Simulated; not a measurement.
# F6CdTi, PBE +U: a self-consistent calculation at fixed positions

Program: an electronic-structure code (development build), plane waves with its own PAW datasets. The cell is strained, with displaced atoms. It was generated, and needn't be a real material.

## Input

Lengths are in Å, energies in eV and positions fractional. Keys for the starting density, mixing and convergence are left out.

```yaml
crystal:
  lattice:
    - [5.239857, 0.032733, 0.025167]
    - [-2.591581, 4.559785, -0.043775]
    - [-2.58827, 1.477235, 4.565059]
  atoms:
    - { symbol: F, position: [0.356565, 0.992562, 0.169544] }
    - { symbol: F, position: [0.07332, 0.21807, 0.24802] }
    - { symbol: F, position: [0.802465, 0.670932, 0.23257] }
    - { symbol: F, position: [0.613002, 0.05959, 0.802806] }
    - { symbol: F, position: [0.948009, 0.80094, 0.762914] }
    - { symbol: F, position: [0.251252, 0.410819, 0.799999] }
    - { symbol: Cd, position: [0.001415, 0.994532, 0.992189] }
    - { symbol: Ti, position: [0.508604, 0.470974, 0.519017], spin: 2.0 }
kpoints:
  mp_grid: { grid: [4, 4, 4], shift: [0.5, 0.0, 0.5] }
magnetization:
  spin_polarized: true
scf:
  occupations: { method: methfessel_paxton, width: 0.1716 }
  lower_state_search: "off"
hamiltonian:
  pseudopotentials: { kind: paw }
  xc: pbe
  hubbard:
    projectors: all-electron-ortho-atomic
    sites: [{ species: Ti, l: d, u_eff: 2.98 }]
basis:
  ecutwfc: 420
```

## Result

- Free energy: -15597.0294 eV per cell, -1949.6287 eV per atom (its zero depends on the PAW datasets)
- Valence electrons: 74
- Spin: collinear
- Total spin moment of the cell: about 2.0 μB

Electrons near each atom are the smooth valence density's integral over a sphere (radii in Å: F 0.96, Cd 1.40, Ti 1.40). The spheres may overlap, only waves up to 11 Å⁻¹ are summed, and the values aren't ionic charges. The spin moments are the program's own, from other spheres that don't overlap.

| Atom | Electrons | Spin moment, μB |
|---|---|---|
| F 1 | 6.90 | 0.23 |
| F 2 | 6.71 | 0.02 |
| F 3 | 6.83 | 0.03 |
| F 4 | 6.72 | 0.10 |
| F 5 | 6.80 | 0.04 |
| F 6 | 6.70 | 0.05 |
| Cd 7 | 21.17 | 0.31 |
| Ti 8 | 10.18 | 0.85 |

Eigenvalues of the Hubbard occupation matrices (spin up; spin down):

- Ti 8 3d: 0.07 0.08 0.16 0.20 0.99; 0.04 0.05 0.06 0.12 0.16

Long-wave Fourier components of the smooth valence density, as the integral over the cell of the density times exp(-iG·r), in electrons:

| h k l | d, Å | Re | Im |
|---|---|---|---|
| 0 0 1 | 4.588 | 15.8 | 2.07 |
| 0 1 0 | 4.360 | 14.4 | -1.09 |
| 1 0 0 | 4.341 | 12.2 | -1.63 |
| 1 -1 -1 | 4.277 | 10.9 | 1.87 |
| 1 -1 0 | 3.806 | 28.1 | -4.55 |
| 1 0 -1 | 3.805 | 21.6 | 0.32 |
| 0 1 1 | 3.786 | 25.1 | -0.10 |
| 0 1 -1 | 2.768 | 22.4 | 2.36 |
| 1 0 1 | 2.751 | 16.0 | -4.86 |
| 1 -1 -2 | 2.718 | 19.4 | -2.03 |
| 1 1 0 | 2.651 | 4.30 | 5.21 |
| 1 -2 -1 | 2.622 | 6.78 | -5.57 |
| 2 -1 -1 | 2.620 | 2.88 | -4.46 |
| 1 -1 1 | 2.367 | -0.21 | -0.84 |

This state isn't known to be the ground state.
